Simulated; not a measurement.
# Ce2Ir6Si4, PBE: a self-consistent calculation at fixed positions

Program: an electronic-structure code (development build), plane waves with its own PAW datasets. The cell is strained, with displaced atoms. It was generated, and needn't be a real material.

## Input

Lengths are in Å, energies in eV and positions fractional. Keys for the starting density, mixing and convergence are left out.

```yaml
crystal:
  lattice:
    - [0.122196, 0.012272, 5.754901]
    - [3.5958, -4.794829, 2.945137]
    - [3.444637, 4.773458, -2.788432]
  atoms:
    - { symbol: Ce, position: [0.966677, 0.740123, 0.267295] }
    - { symbol: Ce, position: [0.027048, 0.258618, 0.759332] }
    - { symbol: Ir, position: [0.004042, 0.284337, 0.29219] }
    - { symbol: Ir, position: [0.478275, 0.222862, 0.204958] }
    - { symbol: Ir, position: [0.994323, 0.716788, 0.727828] }
    - { symbol: Ir, position: [0.504841, 0.774042, 0.775034] }
    - { symbol: Ir, position: [0.495882, 7.0e-06, 0.508142] }
    - { symbol: Ir, position: [0.491973, 0.501524, 0.971792] }
    - { symbol: Si, position: [0.269479, 0.922018, 0.069713] }
    - { symbol: Si, position: [0.612042, 0.570015, 0.400713] }
    - { symbol: Si, position: [0.732762, 0.085895, 0.942637] }
    - { symbol: Si, position: [0.371693, 0.442486, 0.566226] }
kpoints:
  mp_grid: { grid: [4, 3, 3], shift: [0.5, 0.0, 0.0] }
magnetization:
  spin_polarized: false
scf:
  occupations: { method: fermi_dirac }
  lower_state_search: "off"
hamiltonian:
  pseudopotentials: { kind: paw }
  xc: pbe
basis:
  ecutwfc: 420
```

## Result

- Free energy: -87316.3684 eV per cell, -7276.3640 eV per atom (its zero depends on the PAW datasets)
- Energy extrapolated to zero smearing: -87316.1534 eV per cell
- Valence electrons: 142
- k-points at the start of the run: 18
- Spin: not polarised

Electrons near each atom are the smooth valence density's integral over a sphere (radii in Å: Ce 1.40, Ir 1.40, Si 1.40). The spheres may overlap, only waves up to 11 Å⁻¹ are summed, and the values aren't ionic charges.

| Atom | Electrons |
|---|---|
| Ce 1 | 9.38 |
| Ce 2 | 9.37 |
| Ir 3 | 16.34 |
| Ir 4 | 16.34 |
| Ir 5 | 16.31 |
| Ir 6 | 16.33 |
| Ir 7 | 16.16 |
| Ir 8 | 16.33 |
| Si 9 | 4.20 |
| Si 10 | 4.19 |
| Si 11 | 4.23 |
| Si 12 | 4.43 |

Long-wave Fourier components of the smooth valence density, as its integral over the cell times exp(-iG·r), in electrons:

| h k l | d, Å | Re | Im |
|---|---|---|---|
| 0 1 0 | 5.688 | -2.82 | 0.28 |
| 0 0 1 | 5.654 | 0.18 | 3.41 |
| 1 0 0 | 4.941 | -15.7 | -2.24 |
| 1 1 -1 | 4.921 | 15.9 | -0.75 |
| 0 1 -1 | 4.790 | 17.4 | 0.24 |
| 1 1 0 | 4.551 | -13.0 | -0.35 |
| 1 0 -1 | 4.361 | -8.62 | 2.05 |
| 0 1 1 | 3.518 | -46.9 | -2.44 |
| 1 2 -1 | 3.300 | -4.46 | 2.61 |
| 1 0 1 | 3.299 | -8.09 | -2.83 |
| 1 -1 0 | 3.236 | -3.26 | 0.49 |
| 1 1 -2 | 3.213 | -4.07 | -3.83 |
| 1 2 0 | 2.918 | -25.7 | 0.46 |
| 0 2 -1 | 2.915 | -1.49 | -2.57 |

This state isn't known to be the ground state.
